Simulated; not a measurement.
# Dy4H8, a composed functional: a self-consistent calculation at fixed positions

Program: an electronic-structure code (development build), plane waves with its own PAW datasets. The cell is a slab in vacuum. It was generated, and needn't be a real material.

## Input

Lengths are in Å, energies in eV and positions fractional. Keys for the starting density, mixing and convergence are left out.

```yaml
crystal:
  lattice:
    - [3.820842, 0.0, 0.0]
    - [-1.839268, -3.189542, 0.0]
    - [0.0, 0.0, 27.05409334]
  atoms:
    - { symbol: Dy, position: [0.790353, 0.093092, 0.34316858] }
    - { symbol: Dy, position: [0.521608, 0.377029, 0.45284874] }
    - { symbol: Dy, position: [0.266724, 0.742123, 0.57204164] }
    - { symbol: Dy, position: [0.847061, 0.933376, 0.66956902] }
    - { symbol: H, position: [0.509539, 0.487292, 0.37398364] }
    - { symbol: H, position: [0.246677, 0.763613, 0.47960613] }
    - { symbol: H, position: [0.880325, 0.975009, 0.59126412] }
    - { symbol: H, position: [0.68542, 0.385452, 0.68581464] }
    - { symbol: H, position: [0.10858, 0.832067, 0.31418536] }
    - { symbol: H, position: [0.88958, 0.098837, 0.41740614] }
    - { symbol: H, position: [0.613486, 0.482314, 0.55250345] }
    - { symbol: H, position: [0.291867, 0.72812, 0.6477839] }
kpoints:
  mp_grid: { grid: [5, 6, 1], shift: [0.5, 0.5, 0.0] }
magnetization:
  spin_polarized: false
scf:
  occupations: { method: cold, width: 0.0924 }
  lower_state_search: "off"
hamiltonian:
  pseudopotentials: { kind: paw }
  xc: { exchange: rpbe, correlation: pbe }
efield:
  axis: 3
  dipole_correction: true
basis:
  ecutwfc: 420
```

## Result

- Free energy: -42582.5665 eV per cell, -3548.5472 eV per atom (its zero depends on the PAW datasets)
- Energy extrapolated to zero smearing: -42582.5378 eV per cell
- Valence electrons: 88
- k-points at the start of the run: 15
- Spin: not polarised

Electrons near each atom are the smooth valence density's integral over a sphere (radii in Å: Dy 1.40, H 0.66). The spheres may overlap, only waves up to 11 Å⁻¹ are summed, and the values aren't ionic charges.

| Atom | Electrons |
|---|---|
| Dy 1 | 17.94 |
| Dy 2 | 17.89 |
| Dy 3 | 18.00 |
| Dy 4 | 18.09 |
| H 5 | 0.70 |
| H 6 | 0.69 |
| H 7 | 0.72 |
| H 8 | 0.74 |
| H 9 | 0.68 |
| H 10 | 0.70 |
| H 11 | 0.68 |
| H 12 | 0.74 |

Long-wave Fourier components of the smooth valence density, as the integral over the cell of the density times exp(-iG·r), in electrons:

| h k l | d, Å | Re | Im |
|---|---|---|---|
| 0 0 1 | 27.054 | -63.2 | 4.04 |
| 0 0 2 | 13.527 | 11.3 | -3.39 |
| 0 0 3 | 9.018 | 23.6 | -0.58 |
| 0 0 4 | 6.763 | -19.8 | 2.67 |
| 0 0 5 | 5.411 | -3.90 | -1.31 |
| 0 0 6 | 4.509 | 13.6 | 1.24 |
| 0 0 7 | 3.865 | 4.38 | -7.63 |
| 0 0 8 | 3.382 | -32.3 | 18.5 |
| 1 0 0 | 3.310 | -3.81 | 12.9 |
| 1 0 1 | 3.285 | 15.2 | 3.87 |
| 1 0 -1 | 3.285 | 1.90 | -8.96 |
| 1 -1 0 | 3.245 | 2.34 | 10.0 |
| 1 -1 1 | 3.222 | 0.94 | 2.72 |
| 1 -1 -1 | 3.222 | -0.03 | -6.62 |

This state isn't known to be the ground state. Spin polarisation was switched off, and a magnetic state may lie much lower.
